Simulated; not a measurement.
# Cl4S4Nb2, PBE: a self-consistent calculation at fixed positions

Program: an electronic-structure code (development build), plane waves with its own PAW datasets. The cell is disordered. It was generated, and needn't be a real material.

## Input

Lengths are in Å, energies in eV and positions fractional. Keys for the starting density, mixing and convergence are left out.

```yaml
crystal:
  lattice:
    - [5.512411, 0.113182, -0.559013]
    - [-0.095652, 6.542959, -1.55732]
    - [-0.651073, 0.508547, 6.830824]
  atoms:
    - { symbol: Cl, position: [0.434781, 0.303677, 0.757461] }
    - { symbol: Cl, position: [0.19551, 0.540549, 0.50363] }
    - { symbol: S, position: [0.941613, 0.71513, 0.128223] }
    - { symbol: S, position: [0.590036, 0.688149, 0.781362] }
    - { symbol: Cl, position: [0.803967, 0.078103, 0.909883] }
    - { symbol: Cl, position: [0.086655, 0.145302, 0.443316] }
    - { symbol: S, position: [0.973904, 0.417346, 0.812157] }
    - { symbol: S, position: [0.893019, 0.844688, 0.577191] }
    - { symbol: Nb, position: [0.651323, 0.440461, 0.319892] }
    - { symbol: Nb, position: [0.348817, 0.993308, 0.080679] }
kpoints:
  mp_grid: { grid: [4, 3, 3], shift: [0.0, 0.5, 0.5] }
magnetization:
  spin_polarized: false
scf:
  occupations: { method: fermi_dirac }
  lower_state_search: "off"
hamiltonian:
  pseudopotentials: { kind: paw }
  xc: pbe
basis:
  ecutwfc: 420
```

## Result

- Free energy: -17018.8566 eV per cell, -1701.8857 eV per atom (its zero depends on the PAW datasets)
- Energy extrapolated to zero smearing: -17018.5827 eV per cell
- Valence electrons: 78
- k-points at the start of the run: 19
- Spin: not polarised

Electrons near each atom are the smooth valence density's integral over a sphere (radii in Å: Cl 1.28, S 1.32, Nb 1.40). The spheres may overlap, only waves up to 11 Å⁻¹ are summed, and the values aren't ionic charges.

| Atom | Electrons |
|---|---|
| Cl 1 | 6.10 |
| Cl 2 | 6.10 |
| S 3 | 4.93 |
| S 4 | 4.92 |
| Cl 5 | 6.09 |
| Cl 6 | 6.09 |
| S 7 | 4.87 |
| S 8 | 4.90 |
| Nb 9 | 10.70 |
| Nb 10 | 10.71 |

Long-wave Fourier components of the smooth valence density, as the integral over the cell of the density times exp(-iG·r), in electrons:

| h k l | d, Å | Re | Im |
|---|---|---|---|
| 0 0 1 | 6.671 | 0.49 | 0.39 |
| 0 1 0 | 6.643 | -2.58 | -4.18 |
| 1 0 0 | 5.438 | 0.22 | 2.57 |
| 0 1 -1 | 5.118 | 12.6 | 2.23 |
| 1 0 -1 | 4.674 | -5.35 | -0.26 |
| 0 1 1 | 4.382 | 14.1 | 1.41 |
| 1 -1 0 | 4.210 | 4.86 | -9.97 |
| 1 1 0 | 4.206 | -0.25 | -2.99 |
| 1 1 -1 | 4.031 | 2.93 | 0.45 |
| 1 0 1 | 3.869 | -6.56 | 1.91 |
| 1 -1 -1 | 3.644 | 3.54 | -6.96 |
| 1 -1 1 | 3.483 | -22.6 | -1.76 |
| 0 0 2 | 3.336 | 0.59 | 3.56 |
| 0 2 0 | 3.322 | 9.71 | 0.91 |

This state isn't known to be the ground state.
